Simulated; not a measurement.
# LaHg3B2, HSE06: a self-consistent calculation at fixed positions

Program: an electronic-structure code (development build), plane waves with its own PAW datasets. The cell is a known structure type with other elements put in, at an estimated volume. It was generated, and needn't be a real material.

## Input

Lengths are in Å, energies in eV and positions fractional. Keys for the starting density, mixing and convergence are left out.

```yaml
crystal:
  lattice:
    - [3.016765, 5.225185, 0.0]
    - [-3.016765, 5.225185, 0.0]
    - [0.0, 0.0, 3.579982]
  atoms:
    - { symbol: La, position: [0.0, 0.0, 0.0] }
    - { symbol: Hg, position: [0.5, 0.5, 0.5] }
    - { symbol: Hg, position: [0.5, 0.0, 0.5] }
    - { symbol: Hg, position: [0.0, 0.5, 0.5] }
    - { symbol: B, position: [0.3333, 0.3334, 0.0] }
    - { symbol: B, position: [0.6666, 0.6667, 0.0] }
kpoints:
  mp_grid: { grid: [2, 2, 3], shift: [0, 0, 0] }
magnetization:
  spin_polarized: false
scf:
  occupations: { method: fermi_dirac }
hamiltonian:
  pseudopotentials: { kind: paw }
  xc: hse06
basis:
  ecutwfc: 420
```

## Result

The hybrid ran on the mesh above. Its free energy and density were then corrected to a 4×4×5 mesh, by adding the change that a PBE run showed between the two meshes.

- Free energy: -48012.8067 eV per cell, -8002.1344 eV per atom (its zero depends on the PAW datasets)
- Valence electrons: 77
- k-points at the start of the run: 6
- Spin: not polarised

Electrons near each atom are the smooth valence density's integral over a sphere (radii in Å: La 1.40, Hg 1.40, B 1.15). The spheres may overlap, only waves up to 11 Å⁻¹ are summed, and the values aren't ionic charges.

| Atom | Electrons |
|---|---|
| La 1 | 8.15 |
| Hg 2 | 18.74 |
| Hg 3 | 18.74 |
| Hg 4 | 18.74 |
| B 5 | 2.42 |
| B 6 | 2.42 |

Long-wave Fourier components of the smooth valence density, as its integral over the cell times exp(-iG·r), in electrons:

| h k l | d, Å | Re | Im |
|---|---|---|---|
| 0 1 0 | 5.225 | -11.7 | 0.00 |
| 1 0 0 | 5.225 | -11.7 | 0.00 |
| 1 1 0 | 5.225 | -11.7 | 0.00 |
| 0 0 1 | 3.580 | -34.2 | 0.00 |
| 1 -1 0 | 3.017 | -5.94 | 0.00 |
| 1 2 0 | 3.017 | -5.94 | 0.00 |
| 2 1 0 | 3.017 | -5.94 | 0.00 |
| 0 1 1 | 2.953 | 14.8 | 0.00 |
| 0 1 -1 | 2.953 | 14.8 | 0.00 |
| 1 0 1 | 2.953 | 14.8 | 0.00 |
| 1 0 -1 | 2.953 | 14.8 | 0.00 |
| 1 1 1 | 2.953 | 14.8 | 0.00 |
| 1 1 -1 | 2.953 | 14.8 | 0.00 |
| 0 2 0 | 2.613 | 35.0 | 0.00 |

This state isn't known to be the ground state.
